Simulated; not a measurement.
# Cl10Mn6, r2SCAN: a self-consistent calculation at fixed positions

Program: an electronic-structure code (development build), plane waves with its own PAW datasets. The cell is a known structure type with other elements put in, then strained and with its atoms displaced. It was generated, and needn't be a real material.

## Input

Lengths are in Å, energies in eV and positions fractional. Keys for the starting density, mixing and convergence are left out.

```yaml
crystal:
  lattice:
    - [4.701519, 3.685511, -0.04851]
    - [4.758576, -3.75581, -0.036953]
    - [0.087195, 0.014528, -9.707724]
  atoms:
    - { symbol: Cl, position: [0.547118, 0.046053, 0.761387] }
    - { symbol: Cl, position: [0.390216, 0.947258, 0.260774] }
    - { symbol: Cl, position: [0.971406, 0.553249, 0.235642] }
    - { symbol: Cl, position: [0.005507, 0.409746, 0.763219] }
    - { symbol: Cl, position: [0.230097, 0.782153, 0.437115] }
    - { symbol: Cl, position: [0.841079, 0.201564, 0.948568] }
    - { symbol: Cl, position: [0.823513, 0.194283, 0.576906] }
    - { symbol: Cl, position: [0.176927, 0.831271, 0.03769] }
    - { symbol: Cl, position: [0.549469, 0.457507, 0.741814] }
    - { symbol: Cl, position: [0.413255, 0.540987, 0.266439] }
    - { symbol: Mn, position: [0.748093, 0.704253, 0.999007] }
    - { symbol: Mn, position: [0.308549, 0.303375, 0.491629] }
    - { symbol: Mn, position: [0.318784, 0.312286, 0.01579] }
    - { symbol: Mn, position: [0.678868, 0.709603, 0.492041] }
    - { symbol: Mn, position: [0.10826, 0.868209, 0.742305] }
    - { symbol: Mn, position: [0.865492, 0.118458, 0.28938] }
kpoints:
  mp_grid: { grid: [3, 3, 2], shift: [0.0, 0.5, 0.5] }
magnetization:
  spin_polarized: false
scf:
  occupations: { method: fermi_dirac }
  lower_state_search: "off"
hamiltonian:
  pseudopotentials: { kind: paw }
  xc: r2scan
basis:
  ecutwfc: 500
```

## Result

- Free energy: -34232.7447 eV per cell, -2139.5465 eV per atom (its zero depends on the PAW datasets)
- Energy extrapolated to zero smearing: -34232.2923 eV per cell
- Valence electrons: 160
- k-points at the start of the run: 9
- Spin: not polarised

Electrons near each atom are the smooth valence density's integral over a sphere (radii in Å: Cl 1.28, Mn 1.40). The spheres may overlap, only waves up to 11 Å⁻¹ are summed, and the values aren't ionic charges.

| Atom | Electrons |
|---|---|
| Cl 1 | 6.19 |
| Cl 2 | 6.28 |
| Cl 3 | 6.18 |
| Cl 4 | 6.21 |
| Cl 5 | 6.33 |
| Cl 6 | 6.20 |
| Cl 7 | 6.20 |
| Cl 8 | 6.18 |
| Cl 9 | 6.22 |
| Cl 10 | 6.31 |
| Mn 11 | 13.58 |
| Mn 12 | 13.60 |
| Mn 13 | 13.54 |
| Mn 14 | 13.61 |
| Mn 15 | 13.57 |
| Mn 16 | 13.60 |

Long-wave Fourier components of the smooth valence density, as its integral over the cell times exp(-iG·r), in electrons:

| h k l | d, Å | Re | Im |
|---|---|---|---|
| 0 0 1 | 9.707 | -3.30 | -1.20 |
| 0 1 0 | 5.891 | -0.75 | 0.21 |
| 1 0 0 | 5.805 | 2.82 | -0.91 |
| 0 1 1 | 5.056 | -3.36 | 2.13 |
| 0 1 -1 | 5.017 | -1.23 | -0.53 |
| 1 0 1 | 5.012 | 6.81 | 3.04 |
| 1 0 -1 | 4.953 | 5.31 | -1.89 |
| 0 0 2 | 4.853 | 10.4 | 7.16 |
| 1 1 0 | 4.729 | -0.38 | 3.80 |
| 1 1 1 | 4.282 | -7.34 | 6.44 |
| 1 1 -1 | 4.221 | -4.79 | 2.39 |
| 0 1 2 | 3.762 | -16.1 | 4.44 |
| 1 0 2 | 3.749 | -20.8 | 1.57 |
| 0 1 -2 | 3.730 | -17.1 | -2.65 |

This state isn't known to be the ground state.
